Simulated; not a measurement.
# Zn8As8, a composed functional: a self-consistent calculation at fixed positions

Program: an electronic-structure code (development build), plane waves with its own PAW datasets. The cell is a known structure type with other elements put in, at an estimated volume. It was generated, and needn't be a real material.

## Input

Lengths are in Å, energies in eV and positions fractional. Keys for the starting density, mixing and convergence are left out.

```yaml
crystal:
  lattice:
    - [5.782961, 0.0, 0.0]
    - [0.0, 7.199405, 0.0]
    - [0.0, 0.0, 7.547238]
  atoms:
    - { symbol: Zn, position: [0.4539, 0.1115, 0.8673] }
    - { symbol: Zn, position: [0.0461, 0.8885, 0.3673] }
    - { symbol: Zn, position: [0.9539, 0.3885, 0.1327] }
    - { symbol: Zn, position: [0.5461, 0.6115, 0.6327] }
    - { symbol: Zn, position: [0.5461, 0.8885, 0.1327] }
    - { symbol: Zn, position: [0.9539, 0.1115, 0.6327] }
    - { symbol: Zn, position: [0.0461, 0.6115, 0.8673] }
    - { symbol: Zn, position: [0.4539, 0.3885, 0.3673] }
    - { symbol: As, position: [0.142, 0.0841, 0.1083] }
    - { symbol: As, position: [0.358, 0.9159, 0.6083] }
    - { symbol: As, position: [0.642, 0.4159, 0.8917] }
    - { symbol: As, position: [0.858, 0.5841, 0.3917] }
    - { symbol: As, position: [0.858, 0.9159, 0.8917] }
    - { symbol: As, position: [0.642, 0.0841, 0.3917] }
    - { symbol: As, position: [0.358, 0.5841, 0.1083] }
    - { symbol: As, position: [0.142, 0.4159, 0.6083] }
kpoints:
  mp_grid: { grid: [3, 3, 3], shift: [0.0, 0.5, 0.5] }
magnetization:
  spin_polarized: false
scf:
  occupations: { method: fermi_dirac }
  lower_state_search: "off"
hamiltonian:
  pseudopotentials: { kind: paw }
  xc: { exchange: { slater: 0.25, b88: 0.75 }, correlation: lda }
basis:
  ecutwfc: 420
```

## Result

- Free energy: -65632.4338 eV per cell, -4102.0271 eV per atom (its zero depends on the PAW datasets)
- Energy extrapolated to zero smearing: -65632.4285 eV per cell
- Valence electrons: 216
- k-points at the start of the run: 8
- Spin: not polarised

Electrons near each atom are the smooth valence density's integral over a sphere (radii in Å: Zn 1.40, As 1.40). The spheres may overlap, only waves up to 11 Å⁻¹ are summed, and the values aren't ionic charges.

| Atom | Electrons |
|---|---|
| Zn 1 | 11.34 |
| Zn 2 | 11.34 |
| Zn 3 | 11.34 |
| Zn 4 | 11.34 |
| Zn 5 | 11.34 |
| Zn 6 | 11.34 |
| Zn 7 | 11.34 |
| Zn 8 | 11.34 |
| As 9 | 14.13 |
| As 10 | 14.13 |
| As 11 | 14.13 |
| As 12 | 14.13 |
| As 13 | 14.13 |
| As 14 | 14.13 |
| As 15 | 14.13 |
| As 16 | 14.13 |

Long-wave Fourier components of the smooth valence density, as its integral over the cell times exp(-iG·r), in electrons:

| h k l | d, Å | Re | Im |
|---|---|---|---|
| 1 1 1 | 3.870 | 1.67 | 0.00 |
| 1 1 -1 | 3.870 | 1.67 | 0.00 |
| 1 -1 1 | 3.870 | 1.67 | 0.00 |
| 1 -1 -1 | 3.870 | 1.67 | 0.00 |
| 0 0 2 | 3.774 | 11.9 | 0.00 |
| 0 2 0 | 3.600 | 56.6 | 0.00 |
| 0 2 1 | 3.249 | 4.95 | 0.00 |
| 0 2 -1 | 3.249 | -4.95 | 0.00 |
| 1 0 2 | 3.160 | -43.9 | 0.00 |
| 1 0 -2 | 3.160 | 43.9 | 0.00 |
| 1 1 2 | 2.894 | -65.2 | 0.00 |
| 1 1 -2 | 2.894 | 65.2 | 0.00 |
| 1 -1 2 | 2.894 | 65.2 | 0.00 |
| 1 -1 -2 | 2.894 | -65.2 | 0.00 |

This state isn't known to be the ground state.
